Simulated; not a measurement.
# Cl8Co2, LDA: a self-consistent calculation at fixed positions

Program: an electronic-structure code (development build), plane waves with its own PAW datasets. The cell is a known structure type with other elements put in, at an estimated volume. It was generated, and needn't be a real material.

## Input

Lengths are in Å, energies in eV and positions fractional. Keys for the starting density, mixing and convergence are left out.

```yaml
crystal:
  lattice:
    - [0.0, 5.93712208, 3.74475636]
    - [0.0, -5.93712208, 3.74475636]
    - [6.00073458, 0.0, -3.74475636]
  atoms:
    - { symbol: Cl, position: [0.289, 0.025, 0.314] }
    - { symbol: Cl, position: [0.711, 0.975, 0.686] }
    - { symbol: Cl, position: [0.725, 0.961, 0.186] }
    - { symbol: Cl, position: [0.775, 0.539, 0.814] }
    - { symbol: Cl, position: [0.788, 0.506, 0.316] }
    - { symbol: Cl, position: [0.19, 0.472, 0.684] }
    - { symbol: Cl, position: [0.222, 0.44, 0.184] }
    - { symbol: Cl, position: [0.256, 0.038, 0.816] }
    - { symbol: Co, position: [0.995, 0.995, 0.0] }
    - { symbol: Co, position: [0.745, 0.245, 0.5] }
kpoints:
  mp_grid: { grid: [3, 3, 3], shift: [0.0, 0.0, 0.5] }
magnetization:
  spin_polarized: false
scf:
  occupations: { method: fermi_dirac }
hamiltonian:
  pseudopotentials: { kind: paw }
  xc: lda
basis:
  ecutwfc: 420
```

## Result

- Free energy: -18476.5295 eV per cell, -1847.6530 eV per atom (its zero depends on the PAW datasets)
- Energy extrapolated to zero smearing: -18476.2357 eV per cell
- Valence electrons: 90
- k-points at the start of the run: 8
- Spin: not polarised

Electrons near each atom are the smooth valence density's integral over a sphere (radii in Å: Cl 1.28, Co 1.39). The spheres may overlap, only waves up to 11 Å⁻¹ are summed, and the values aren't ionic charges.

| Atom | Electrons |
|---|---|
| Cl 1 | 6.01 |
| Cl 2 | 6.01 |
| Cl 3 | 6.01 |
| Cl 4 | 6.01 |
| Cl 5 | 5.91 |
| Cl 6 | 5.91 |
| Cl 7 | 5.91 |
| Cl 8 | 5.91 |
| Co 9 | 16.06 |
| Co 10 | 16.06 |

Long-wave Fourier components of the smooth valence density, as its integral over the cell times exp(-iG·r), in electrons:

| h k l | d, Å | Re | Im |
|---|---|---|---|
| 0 1 0 | 5.602 | 15.7 | -16.2 |
| 0 1 -1 | 5.602 | 16.2 | 15.7 |
| 1 0 0 | 5.602 | 16.2 | 15.7 |
| 1 0 -1 | 5.602 | 15.7 | -16.2 |
| 1 -1 1 | 4.221 | 30.4 | 0.00 |
| 1 -1 -1 | 4.221 | 30.4 | 0.00 |
| 0 1 1 | 3.382 | 12.0 | 13.3 |
| 0 1 -2 | 3.382 | 13.3 | -12.0 |
| 1 0 1 | 3.382 | 13.3 | -12.0 |
| 1 0 -2 | 3.382 | 12.0 | 13.3 |
| 1 -2 0 | 3.360 | 13.4 | -12.8 |
| 1 -2 1 | 3.360 | 12.8 | 13.4 |
| 2 -1 0 | 3.360 | 12.8 | -13.4 |
| 2 -1 -1 | 3.360 | 13.4 | 12.8 |

This state isn't known to be the ground state.
